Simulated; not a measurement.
# Nb4Ni4Ge4, PBE: a self-consistent calculation at fixed positions

Program: an electronic-structure code (development build), plane waves with its own PAW datasets. The cell matches entry 2021102 of the Crystallography Open Database, at 0.971 times its volume per atom.

## Input

Lengths are in Å, energies in eV and positions fractional. Keys for the starting density, mixing and convergence are left out.

```yaml
crystal:
  lattice:
    - [6.237927, 0.0, 0.0]
    - [0.0, 3.724891, 0.0]
    - [0.0, 0.0, 7.133572]
  atoms:
    - { symbol: Nb, position: [0.01789, 0.25, 0.67656] }
    - { symbol: Nb, position: [0.48211, 0.75, 0.17656] }
    - { symbol: Nb, position: [0.51789, 0.25, 0.82344] }
    - { symbol: Nb, position: [0.98211, 0.75, 0.32344] }
    - { symbol: Ni, position: [0.15738, 0.25, 0.06922] }
    - { symbol: Ni, position: [0.34262, 0.75, 0.56922] }
    - { symbol: Ni, position: [0.65738, 0.25, 0.43078] }
    - { symbol: Ni, position: [0.84262, 0.75, 0.93078] }
    - { symbol: Ge, position: [0.27997, 0.25, 0.38311] }
    - { symbol: Ge, position: [0.22003, 0.75, 0.88311] }
    - { symbol: Ge, position: [0.77997, 0.25, 0.11689] }
    - { symbol: Ge, position: [0.72003, 0.75, 0.61689] }
kpoints:
  mp_grid: { grid: [3, 5, 3], shift: [0.0, 0.5, 0.0] }
magnetization:
  spin_polarized: false
scf:
  occupations: { method: fermi_dirac }
  lower_state_search: "off"
hamiltonian:
  pseudopotentials: { kind: paw }
  xc: pbe
basis:
  ecutwfc: 420
```

## Result

- Free energy: -58753.9606 eV per cell, -4896.1634 eV per atom (its zero depends on the PAW datasets)
- Energy extrapolated to zero smearing: -58753.8428 eV per cell
- Valence electrons: 180
- k-points at the start of the run: 12
- Spin: not polarised

Electrons near each atom are the smooth valence density's integral over a sphere (radii in Å: Nb 1.40, Ni 1.38, Ge 1.40). The spheres may overlap, only waves up to 11 Å⁻¹ are summed, and the values aren't ionic charges.

| Atom | Electrons |
|---|---|
| Nb 1 | 11.39 |
| Nb 2 | 11.39 |
| Nb 3 | 11.39 |
| Nb 4 | 11.39 |
| Ni 5 | 18.10 |
| Ni 6 | 18.10 |
| Ni 7 | 18.10 |
| Ni 8 | 18.10 |
| Ge 9 | 13.68 |
| Ge 10 | 13.68 |
| Ge 11 | 13.68 |
| Ge 12 | 13.68 |

Long-wave Fourier components of the smooth valence density, as the integral over the cell of the density times exp(-iG·r), in electrons:

| h k l | d, Å | Re | Im |
|---|---|---|---|
| 1 0 1 | 4.696 | 21.0 | 0.00 |
| 1 0 -1 | 4.696 | 21.0 | 0.00 |
| 0 0 2 | 3.567 | 22.8 | 0.00 |
| 0 1 1 | 3.302 | -24.6 | 0.00 |
| 0 1 -1 | 3.302 | 24.6 | 0.00 |
| 2 0 0 | 3.119 | -31.4 | 0.00 |
| 1 0 2 | 3.096 | 0.69 | 0.00 |
| 1 0 -2 | 3.096 | -0.69 | 0.00 |
| 1 1 1 | 2.918 | -11.6 | 0.00 |
| 1 1 -1 | 2.918 | -11.6 | 0.00 |
| 1 -1 1 | 2.918 | 11.6 | 0.00 |
| 1 -1 -1 | 2.918 | 11.6 | 0.00 |
| 2 0 1 | 2.858 | -6.21 | 0.00 |
| 2 0 -1 | 2.858 | 6.21 | 0.00 |

This state isn't known to be the ground state. Spin polarisation was switched off, and a magnetic state may lie much lower.
